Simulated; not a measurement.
# K2SnCl6, PBE: a self-consistent calculation at fixed positions

Program: an electronic-structure code (development build), plane waves with its own PAW datasets. The cell matches entry 1010077 of the Crystallography Open Database, at 0.999 times its volume per atom.

## Input

Lengths are in Å, energies in eV and positions fractional. Keys for the starting density, mixing and convergence are left out.

```yaml
crystal:
  lattice:
    - [0.0, 4.978377, 4.978377]
    - [4.978377, 0.0, 4.978377]
    - [4.978377, 4.978377, 0.0]
  atoms:
    - { symbol: K, position: [0.25, 0.25, 0.25] }
    - { symbol: K, position: [0.75, 0.75, 0.75] }
    - { symbol: Sn, position: [0.0, 0.0, 0.0] }
    - { symbol: Cl, position: [0.755, 0.245, 0.245] }
    - { symbol: Cl, position: [0.245, 0.755, 0.245] }
    - { symbol: Cl, position: [0.245, 0.755, 0.755] }
    - { symbol: Cl, position: [0.755, 0.245, 0.755] }
    - { symbol: Cl, position: [0.245, 0.245, 0.755] }
    - { symbol: Cl, position: [0.755, 0.755, 0.245] }
kpoints:
  mp_grid: { grid: [3, 3, 3], shift: [0.0, 0.0, 0.0] }
magnetization:
  spin_polarized: false
scf:
  occupations: { method: fermi_dirac }
  lower_state_search: "off"
hamiltonian:
  pseudopotentials: { kind: paw }
  xc: pbe
basis:
  ecutwfc: 420
```

## Result

- Free energy: -15589.8162 eV per cell, -1732.2018 eV per atom (its zero depends on the PAW datasets)
- Energy extrapolated to zero smearing: -15589.8162 eV per cell
- Valence electrons: 74
- k-points at the start of the run: 4
- Spin: not polarised

Electrons near each atom are the smooth valence density's integral over a sphere (radii in Å: K 1.40, Sn 1.40, Cl 1.28). The spheres may overlap, only waves up to 11 Å⁻¹ are summed, and the values aren't ionic charges.

| Atom | Electrons |
|---|---|
| K 1 | 7.78 |
| K 2 | 7.78 |
| Sn 3 | 12.31 |
| Cl 4 | 6.23 |
| Cl 5 | 6.23 |
| Cl 6 | 6.23 |
| Cl 7 | 6.23 |
| Cl 8 | 6.23 |
| Cl 9 | 6.23 |

Long-wave Fourier components of the smooth valence density, as its integral over the cell times exp(-iG·r), in electrons:

| h k l | d, Å | Re | Im |
|---|---|---|---|
| 0 0 1 | 5.748 | 12.7 | 0.00 |
| 0 1 0 | 5.748 | 12.7 | 0.00 |
| 1 0 0 | 5.748 | 12.7 | 0.00 |
| 1 1 1 | 5.748 | 12.7 | 0.00 |
| 0 1 1 | 4.978 | 8.09 | 0.00 |
| 1 0 1 | 4.978 | 8.09 | 0.00 |
| 1 1 0 | 4.978 | 8.09 | 0.00 |
| 0 1 -1 | 3.520 | 11.8 | 0.00 |
| 1 0 -1 | 3.520 | 11.8 | 0.00 |
| 1 1 2 | 3.520 | 11.8 | 0.00 |
| 1 2 1 | 3.520 | 11.8 | 0.00 |
| 1 -1 0 | 3.520 | 11.8 | 0.00 |
| 2 1 1 | 3.520 | 11.8 | 0.00 |
| 0 1 2 | 3.002 | 7.82 | 0.00 |

This state isn't known to be the ground state.
